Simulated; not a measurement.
# KCl, r2SCAN: a self-consistent calculation at fixed positions

Program: an electronic-structure code (development build), plane waves with its own PAW datasets. The cell is a known structure type with other elements put in, then strained and with its atoms displaced. It was generated, and needn't be a real material.

## Input

Lengths are in Å, energies in eV and positions fractional. Keys for the starting density, mixing and convergence are left out.

```yaml
crystal:
  lattice:
    - [0.012879, 3.244615, 3.186856]
    - [3.166263, -0.039826, 3.239562]
    - [3.11731, 3.248368, 0.009126]
  atoms:
    - { symbol: K, position: [0.996595, 0.001551, 0.008674] }
    - { symbol: Cl, position: [0.508722, 0.494599, 0.489166] }
kpoints:
  mp_grid: { grid: [5, 5, 5], shift: [0.5, 0.5, 0.5] }
magnetization:
  spin_polarized: false
scf:
  occupations: { method: fermi_dirac, width: 0.0446 }
  lower_state_search: "off"
hamiltonian:
  pseudopotentials: { kind: paw }
  xc: r2scan
basis:
  ecutwfc: 500
```

## Result

- Free energy: -2630.4512 eV per cell, -1315.2256 eV per atom (its zero depends on the PAW datasets)
- Energy extrapolated to zero smearing: -2630.4512 eV per cell
- Valence electrons: 16
- k-points at the start of the run: 63
- Spin: not polarised

Electrons near each atom are the smooth valence density's integral over a sphere (radii in Å: K 1.40, Cl 1.28). The spheres may overlap, only waves up to 11 Å⁻¹ are summed, and the values aren't ionic charges.

| Atom | Electrons |
|---|---|
| K 1 | 7.82 |
| Cl 2 | 6.23 |

Long-wave Fourier components of the smooth valence density, as its integral over the cell times exp(-iG·r), in electrons:

| h k l | d, Å | Re | Im |
|---|---|---|---|
| 0 1 0 | 3.752 | 1.34 | -0.22 |
| 1 1 1 | 3.692 | 1.35 | -0.47 |
| 0 0 1 | 3.675 | 1.36 | -0.63 |
| 1 0 0 | 3.670 | 1.36 | 0.38 |
| 1 0 1 | 3.266 | 9.44 | -0.13 |
| 1 1 0 | 3.208 | 9.27 | -0.02 |
| 0 1 1 | 3.135 | 9.01 | 0.05 |
| 0 1 -1 | 2.304 | 5.81 | 0.10 |
| 1 -1 0 | 2.274 | 5.66 | -0.07 |
| 2 1 1 | 2.274 | 5.67 | -0.09 |
| 1 2 1 | 2.264 | 5.61 | -0.03 |
| 1 1 2 | 2.249 | 5.52 | -0.12 |
| 1 0 -1 | 2.221 | 5.39 | 0.03 |
| 1 -1 1 | 1.976 | 1.61 | -0.04 |

This state isn't known to be the ground state.
